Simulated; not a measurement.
# Sn8Pt2, r2SCAN: a self-consistent calculation at fixed positions

Program: an electronic-structure code (development build), plane waves with its own PAW datasets. The cell is a known structure type with other elements put in, then strained and with its atoms displaced. It was generated, and needn't be a real material.

## Input

Lengths are in Å, energies in eV and positions fractional. Keys for the starting density, mixing and convergence are left out.

```yaml
crystal:
  lattice:
    - [-6.432566, 0.014573, 0.0116]
    - [0.014582, -6.432206, -0.024806]
    - [-0.017717, 3.238386, 5.800366]
  atoms:
    - { symbol: Sn, position: [0.84224, 0.792019, 0.247058] }
    - { symbol: Sn, position: [0.180929, 0.454539, 0.234078] }
    - { symbol: Sn, position: [0.665006, 0.276463, 0.240857] }
    - { symbol: Sn, position: [0.324798, 0.953684, 0.240679] }
    - { symbol: Pt, position: [0.996826, 0.993166, 0.978789] }
    - { symbol: Pt, position: [0.496949, 0.49132, 0.99714] }
    - { symbol: Sn, position: [0.68074, 0.690949, 0.72078] }
    - { symbol: Sn, position: [0.318592, 0.007493, 0.712688] }
    - { symbol: Sn, position: [0.835461, 0.198262, 0.712428] }
    - { symbol: Sn, position: [0.174063, 0.51423, 0.707101] }
kpoints:
  mp_grid: { grid: [3, 3, 3], shift: [0.5, 0.5, 0.0] }
magnetization:
  spin_polarized: false
scf:
  occupations: { method: fermi_dirac }
  lower_state_search: "off"
hamiltonian:
  pseudopotentials: { kind: paw }
  xc: r2scan
basis:
  ecutwfc: 500
```

## Result

- Free energy: -73384.6302 eV per cell, -7338.4630 eV per atom (its zero depends on the PAW datasets)
- Energy extrapolated to zero smearing: -73384.5678 eV per cell
- Valence electrons: 148
- k-points at the start of the run: 14
- Spin: not polarised

Electrons near each atom are the smooth valence density's integral over a sphere (radii in Å: Sn 1.40, Pt 1.40). The spheres may overlap, only waves up to 11 Å⁻¹ are summed, and the values aren't ionic charges.

| Atom | Electrons |
|---|---|
| Sn 1 | 12.21 |
| Sn 2 | 12.26 |
| Sn 3 | 12.22 |
| Sn 4 | 12.22 |
| Pt 5 | 17.07 |
| Pt 6 | 17.04 |
| Sn 7 | 12.20 |
| Sn 8 | 12.20 |
| Sn 9 | 12.21 |
| Sn 10 | 12.19 |

Long-wave Fourier components of the smooth valence density, as the integral over the cell of the density times exp(-iG·r), in electrons:

| h k l | d, Å | Re | Im |
|---|---|---|---|
| 1 0 0 | 6.433 | 1.66 | -1.58 |
| 0 0 1 | 5.788 | 23.0 | 1.17 |
| 0 1 -1 | 5.641 | 0.28 | -0.56 |
| 0 1 0 | 5.604 | 0.62 | -0.06 |
| 1 0 1 | 4.310 | -1.77 | 2.82 |
| 1 0 -1 | 4.295 | 0.04 | -2.74 |
| 1 -1 1 | 4.253 | 14.4 | 0.57 |
| 1 -1 0 | 4.230 | 15.2 | -0.28 |
| 1 1 -1 | 4.229 | 10.3 | 1.53 |
| 1 1 0 | 4.221 | 16.1 | 1.69 |
| 0 1 -2 | 3.320 | 0.43 | -4.53 |
| 0 1 1 | 3.298 | -0.75 | -0.03 |
| 2 0 0 | 3.216 | -15.2 | 2.14 |
| 0 2 -1 | 3.216 | -7.38 | -0.41 |

This state isn't known to be the ground state.
